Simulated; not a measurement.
# Rh16La8, RPBE: a self-consistent calculation at fixed positions

Program: an electronic-structure code (development build), plane waves with its own PAW datasets. The cell is disordered. It was generated, and needn't be a real material.

## Input

Lengths are in Å, energies in eV and positions fractional. Keys for the starting density, mixing and convergence are left out.

```yaml
crystal:
  lattice:
    - [7.132402, 0.84943, 0.721669]
    - [-1.253041, 8.313401, -1.285248]
    - [-0.469514, -0.243023, 7.618484]
  atoms:
    - { symbol: Rh, position: [0.902913, 0.249179, 0.181855] }
    - { symbol: Rh, position: [0.067022, 0.671293, 0.692774] }
    - { symbol: Rh, position: [0.545164, 0.337547, 0.190861] }
    - { symbol: Rh, position: [0.159317, 0.415442, 0.331333] }
    - { symbol: Rh, position: [0.736263, 0.823223, 0.461971] }
    - { symbol: Rh, position: [0.445656, 0.319051, 0.508665] }
    - { symbol: Rh, position: [0.504475, 0.02088, 0.497025] }
    - { symbol: Rh, position: [0.223418, 0.107444, 0.388749] }
    - { symbol: Rh, position: [0.246296, 0.194527, 0.101623] }
    - { symbol: Rh, position: [0.126041, 0.923621, 0.882898] }
    - { symbol: Rh, position: [0.089782, 0.912572, 0.56506] }
    - { symbol: Rh, position: [0.48287, 0.508435, 0.857743] }
    - { symbol: Rh, position: [0.14793, 0.399018, 0.644285] }
    - { symbol: Rh, position: [0.198332, 0.631115, 0.976748] }
    - { symbol: Rh, position: [0.376135, 0.832089, 0.677333] }
    - { symbol: Rh, position: [0.137576, 0.181589, 0.80196] }
    - { symbol: La, position: [0.822829, 0.523164, 0.049135] }
    - { symbol: La, position: [0.863571, 0.159039, 0.525005] }
    - { symbol: La, position: [0.714796, 0.766736, 0.807327] }
    - { symbol: La, position: [0.003432, 0.859681, 0.206908] }
    - { symbol: La, position: [0.406025, 0.67673, 0.32474] }
    - { symbol: La, position: [0.769744, 0.499741, 0.4595] }
    - { symbol: La, position: [0.62291, 0.010066, 0.149913] }
    - { symbol: La, position: [0.526006, 0.184281, 0.838731] }
kpoints:
  mp_grid: { grid: [3, 2, 3], shift: [0.5, 0.0, 0.5] }
magnetization:
  spin_polarized: false
scf:
  occupations: { method: fermi_dirac, width: 0.1296 }
  lower_state_search: "off"
hamiltonian:
  pseudopotentials: { kind: paw }
  xc: rpbe
basis:
  ecutwfc: 420
```

## Result

- Free energy: -152640.9114 eV per cell, -6360.0380 eV per atom (its zero depends on the PAW datasets)
- Energy extrapolated to zero smearing: -152640.2641 eV per cell
- Valence electrons: 360
- k-points at the start of the run: 10
- Spin: not polarised

Electrons near each atom are the smooth valence density's integral over a sphere (radii in Å: Rh 1.40, La 1.40). The spheres may overlap, only waves up to 11 Å⁻¹ are summed, and the values aren't ionic charges.

| Atom | Electrons |
|---|---|
| Rh 1 | 16.50 |
| Rh 2 | 16.72 |
| Rh 3 | 16.58 |
| Rh 4 | 16.52 |
| Rh 5 | 16.65 |
| Rh 6 | 16.56 |
| Rh 7 | 16.82 |
| Rh 8 | 16.71 |
| Rh 9 | 16.66 |
| Rh 10 | 16.70 |
| Rh 11 | 16.77 |
| Rh 12 | 16.32 |
| Rh 13 | 16.63 |
| Rh 14 | 16.37 |
| Rh 15 | 16.63 |
| Rh 16 | 16.55 |
| La 17 | 8.51 |
| La 18 | 8.62 |
| La 19 | 8.59 |
| La 20 | 8.66 |
| La 21 | 8.43 |
| La 22 | 8.59 |
| La 23 | 8.55 |
| La 24 | 8.59 |

Long-wave Fourier components of the smooth valence density, as the integral over the cell of the density times exp(-iG·r), in electrons:

| h k l | d, Å | Re | Im |
|---|---|---|---|
| 0 1 0 | 8.370 | 9.47 | -23.3 |
| 0 0 1 | 7.519 | -33.4 | 10.4 |
| 1 0 0 | 7.209 | 8.94 | -62.4 |
| 0 1 -1 | 6.142 | 21.2 | -7.20 |
| 1 -1 0 | 5.574 | 23.7 | -16.6 |
| 1 1 0 | 5.357 | -9.02 | 8.21 |
| 1 0 1 | 5.277 | 37.3 | 4.85 |
| 0 1 1 | 5.170 | -66.1 | -0.72 |
| 1 0 -1 | 5.133 | -21.6 | -10.2 |
| 1 -1 1 | 4.800 | 8.33 | -10.6 |
| 1 1 -1 | 4.559 | 33.0 | -14.8 |
| 1 -1 -1 | 4.213 | -6.47 | -2.96 |
| 1 1 1 | 4.190 | 32.5 | 5.48 |
| 0 2 0 | 4.185 | -16.4 | 19.6 |

This state isn't known to be the ground state.
